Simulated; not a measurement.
# BaTiO3, LDA with spin-orbit coupling: a self-consistent calculation at fixed positions

Program: an electronic-structure code (development build), plane waves with its own PAW datasets. The cell matches entry 1513252 of the Crystallography Open Database, at 1.005 times its volume per atom.

## Input

Lengths are in Å, energies in eV and positions fractional. Keys for the starting density, mixing and convergence are left out.

```yaml
crystal:
  lattice:
    - [3.99766599, 0.0, 0.0]
    - [0.0, 3.99766599, 0.0]
    - [0.0, 0.0, 4.04845703]
  atoms:
    - { symbol: Ba, position: [0.0, 0.0, 0.0] }
    - { symbol: Ti, position: [0.5, 0.5, 0.476], spin: 1, spin_axis: [0.0, 0.0, 1.0] }
    - { symbol: O, position: [0.5, 0.5, 0.043] }
    - { symbol: O, position: [0.0, 0.5, 0.533] }
    - { symbol: O, position: [0.5, 0.0, 0.533] }
kpoints:
  mp_grid: { grid: [5, 5, 5], shift: [0.5, 0.5, 0.0] }
magnetization:
  noncollinear: true
  spin_orbit: true
scf:
  occupations: { method: fermi_dirac }
hamiltonian:
  pseudopotentials: { kind: paw_fr }
  xc: lda
basis:
  ecutwfc: 420
```

## Result

- Free energy: -9909.0129 eV per cell, -1981.8026 eV per atom (its zero depends on the PAW datasets)
- Energy extrapolated to zero smearing: -9909.0129 eV per cell
- Valence electrons: 40
- k-points at the start of the run: 20
- Spin: spinor wavefunctions, with every site's spin moment under 0.01 μB

Electrons near each atom are the smooth valence density's integral over a sphere (radii in Å: Ba 1.40, Ti 1.40, O 0.95). The spheres may overlap, only waves up to 11 Å⁻¹ are summed, and the values aren't ionic charges.

| Atom | Electrons |
|---|---|
| Ba 1 | 7.44 |
| Ti 2 | 12.01 |
| O 3 | 5.72 |
| O 4 | 5.66 |
| O 5 | 5.66 |

Long-wave Fourier components of the smooth valence density, as its integral over the cell times exp(-iG·r), in electrons:

| h k l | d, Å | Re | Im |
|---|---|---|---|
| 0 0 1 | 4.048 | -8.45 | -0.58 |
| 0 1 0 | 3.998 | -8.51 | 0.00 |
| 1 0 0 | 3.998 | -8.51 | 0.00 |
| 0 1 1 | 2.845 | 5.72 | 2.23 |
| 0 1 -1 | 2.845 | 5.72 | -2.23 |
| 1 0 1 | 2.845 | 5.72 | 2.23 |
| 1 0 -1 | 2.845 | 5.72 | -2.23 |
| 1 1 0 | 2.827 | 5.56 | 0.00 |
| 1 -1 0 | 2.827 | 5.56 | 0.00 |
| 1 1 1 | 2.318 | 6.76 | -3.35 |
| 1 1 -1 | 2.318 | 6.76 | 3.35 |
| 1 -1 1 | 2.318 | 6.76 | -3.35 |
| 1 -1 -1 | 2.318 | 6.76 | 3.35 |
| 0 0 2 | 2.024 | 13.8 | -2.66 |

This state isn't known to be the ground state.
